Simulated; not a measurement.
# IYbBi2O4, r2SCAN: a self-consistent calculation at fixed positions

Program: an electronic-structure code (development build), plane waves with its own PAW datasets. The cell is a slab in vacuum. It was generated, and needn't be a real material.

## Input

Lengths are in Å, energies in eV and positions fractional. Keys for the starting density, mixing and convergence are left out.

```yaml
crystal:
  lattice:
    - [4.036012, 0.0, 0.0]
    - [-0.394334, -10.065369, 0.0]
    - [0.0, 0.0, 20.31316478]
  atoms:
    - { symbol: I, position: [0.976869, 0.562195, 0.48494063], spin: 0.0 }
    - { symbol: Yb, position: [0.941097, 0.131114, 0.58155216], spin: 1.0 }
    - { symbol: Bi, position: [0.468639, 0.850198, 0.53405136], spin: 0.0 }
    - { symbol: Bi, position: [0.496775, 0.283217, 0.4403967], spin: 0.0 }
    - { symbol: O, position: [0.497591, 0.873365, 0.41844784], spin: 0.0 }
    - { symbol: O, position: [0.972985, 0.94232, 0.51378378], spin: 0.0 }
    - { symbol: O, position: [0.464668, 0.252152, 0.55331593], spin: 0.0 }
    - { symbol: O, position: [0.984032, 0.184547, 0.45924998], spin: 0.0 }
kpoints:
  mp_grid: { grid: [5, 2, 1], shift: [0.5, 0.5, 0.0] }
magnetization:
  spin_polarized: true
scf:
  occupations: { method: fermi_dirac }
hamiltonian:
  pseudopotentials: { kind: paw }
  xc: r2scan
efield:
  axis: 3
  dipole_correction: true
  amplitude: 0.013
basis:
  ecutwfc: 500
```

## Result

- Free energy: -48425.9240 eV per cell, -6053.2405 eV per atom (its zero depends on the PAW datasets)
- Energy extrapolated to zero smearing: -48425.8803 eV per cell
- Valence electrons: 95
- k-points at the start of the run: 5
- Spin: collinear
- Total spin moment of the cell: about -1.0 μB

Electrons near each atom are the smooth valence density's integral over a sphere (radii in Å: I 1.40, Yb 1.40, Bi 1.40, O 0.95). The spheres may overlap, only waves up to 11 Å⁻¹ are summed, and the values aren't ionic charges. The spin moments are the program's own, from other spheres that don't overlap.

| Atom | Electrons | Spin moment, μB |
|---|---|---|
| I 1 | 15.05 | -0.01 |
| Yb 2 | 21.91 | 0.39 |
| Bi 3 | 12.61 | 0.00 |
| Bi 4 | 12.52 | 0.00 |
| O 5 | 5.24 | -1.05 |
| O 6 | 5.59 | -0.03 |
| O 7 | 5.56 | 0.00 |
| O 8 | 5.57 | -0.01 |

Long-wave Fourier components of the smooth valence density, as its integral over the cell times exp(-iG·r), in electrons:

| h k l | d, Å | Re | Im |
|---|---|---|---|
| 0 0 1 | 20.313 | -88.1 | 5.67 |
| 0 0 2 | 10.157 | 69.5 | -9.51 |
| 0 1 0 | 10.065 | 17.7 | -17.8 |
| 0 1 1 | 9.019 | -11.1 | 24.4 |
| 0 1 -1 | 9.019 | -19.2 | 5.76 |
| 0 1 2 | 7.149 | 1.96 | -24.0 |
| 0 1 -2 | 7.149 | 14.4 | 8.89 |
| 0 0 3 | 6.771 | -44.3 | 10.4 |
| 0 1 3 | 5.618 | 6.26 | 17.6 |
| 0 1 -3 | 5.618 | -4.40 | -22.6 |
| 0 0 4 | 5.078 | 18.7 | -8.21 |
| 0 2 0 | 5.033 | -10.7 | -9.39 |
| 0 2 1 | 4.885 | 18.7 | 8.81 |
| 0 2 -1 | 4.885 | -0.20 | 7.04 |

This state isn't known to be the ground state.
